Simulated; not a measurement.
# O6NdNbSr2, r2SCAN: a self-consistent calculation at fixed positions

Program: an electronic-structure code (development build), plane waves with its own PAW datasets. The cell is a known structure type with other elements put in, at an estimated volume. It was generated, and needn't be a real material.

## Input

Lengths are in Å, energies in eV and positions fractional. Keys for the starting density, mixing and convergence are left out.

```yaml
crystal:
  lattice:
    - [2.940337, 2.93368, 4.143735]
    - [2.940337, -2.93368, 4.143735]
    - [2.959729, 2.93368, -4.143735]
  atoms:
    - { symbol: O, position: [0.292, 0.953, 0.193] }
    - { symbol: O, position: [0.24, 0.515, 0.807] }
    - { symbol: O, position: [0.708, 0.047, 0.807] }
    - { symbol: O, position: [0.76, 0.485, 0.193] }
    - { symbol: Nd, position: [0.0, 0.5, 0.5] }
    - { symbol: O, position: [0.276, 0.547, 0.271] }
    - { symbol: O, position: [0.724, 0.453, 0.729] }
    - { symbol: Nb, position: [0.5, 0.5, 0.0] }
    - { symbol: Sr, position: [0.7509, 0.9981, 0.2472] }
    - { symbol: Sr, position: [0.2491, 0.0019, 0.7528] }
kpoints:
  mp_grid: { grid: [4, 4, 4], shift: [0.5, 0.5, 0.5] }
magnetization:
  spin_polarized: false
scf:
  occupations: { method: cold, width: 0.0545 }
hamiltonian:
  pseudopotentials: { kind: paw }
  xc: r2scan
basis:
  ecutwfc: 500
```

## Result

- Free energy: -22443.3947 eV per cell, -2244.3395 eV per atom (its zero depends on the PAW datasets)
- Energy extrapolated to zero smearing: -22443.3921 eV per cell
- Valence electrons: 83
- k-points at the start of the run: 22
- Spin: not polarised

Electrons near each atom are the smooth valence density's integral over a sphere (radii in Å: O 0.95, Nd 1.40, Nb 1.40, Sr 1.40). The spheres may overlap, only waves up to 11 Å⁻¹ are summed, and the values aren't ionic charges.

| Atom | Electrons |
|---|---|
| O 1 | 5.81 |
| O 2 | 5.81 |
| O 3 | 5.81 |
| O 4 | 5.81 |
| Nd 5 | 11.78 |
| O 6 | 5.82 |
| O 7 | 5.82 |
| Nb 8 | 12.97 |
| Sr 9 | 7.97 |
| Sr 10 | 7.97 |

Long-wave Fourier components of the smooth valence density, as the integral over the cell of the density times exp(-iG·r), in electrons:

| h k l | d, Å | Re | Im |
|---|---|---|---|
| 0 0 1 | 4.812 | 6.10 | 0.00 |
| 1 1 0 | 4.801 | 5.05 | 0.00 |
| 1 0 0 | 4.789 | -3.42 | 0.00 |
| 0 1 -1 | 4.789 | -3.42 | 0.00 |
| 1 0 1 | 4.160 | -15.9 | 0.00 |
| 0 1 0 | 4.160 | -15.9 | 0.00 |
| 1 1 -1 | 4.144 | 15.3 | 0.00 |
| 1 1 1 | 2.950 | 12.7 | 0.00 |
| 1 0 -1 | 2.938 | -13.8 | 0.00 |
| 0 1 -2 | 2.938 | -13.8 | 0.00 |
| 1 -1 1 | 2.934 | 13.2 | 0.00 |
| 2 1 0 | 2.933 | -14.3 | 0.00 |
| 1 2 -1 | 2.933 | -14.3 | 0.00 |
| 1 0 2 | 2.513 | 4.67 | 0.00 |

This state isn't known to be the ground state. Spin polarisation was switched off, and a magnetic state may lie much lower.
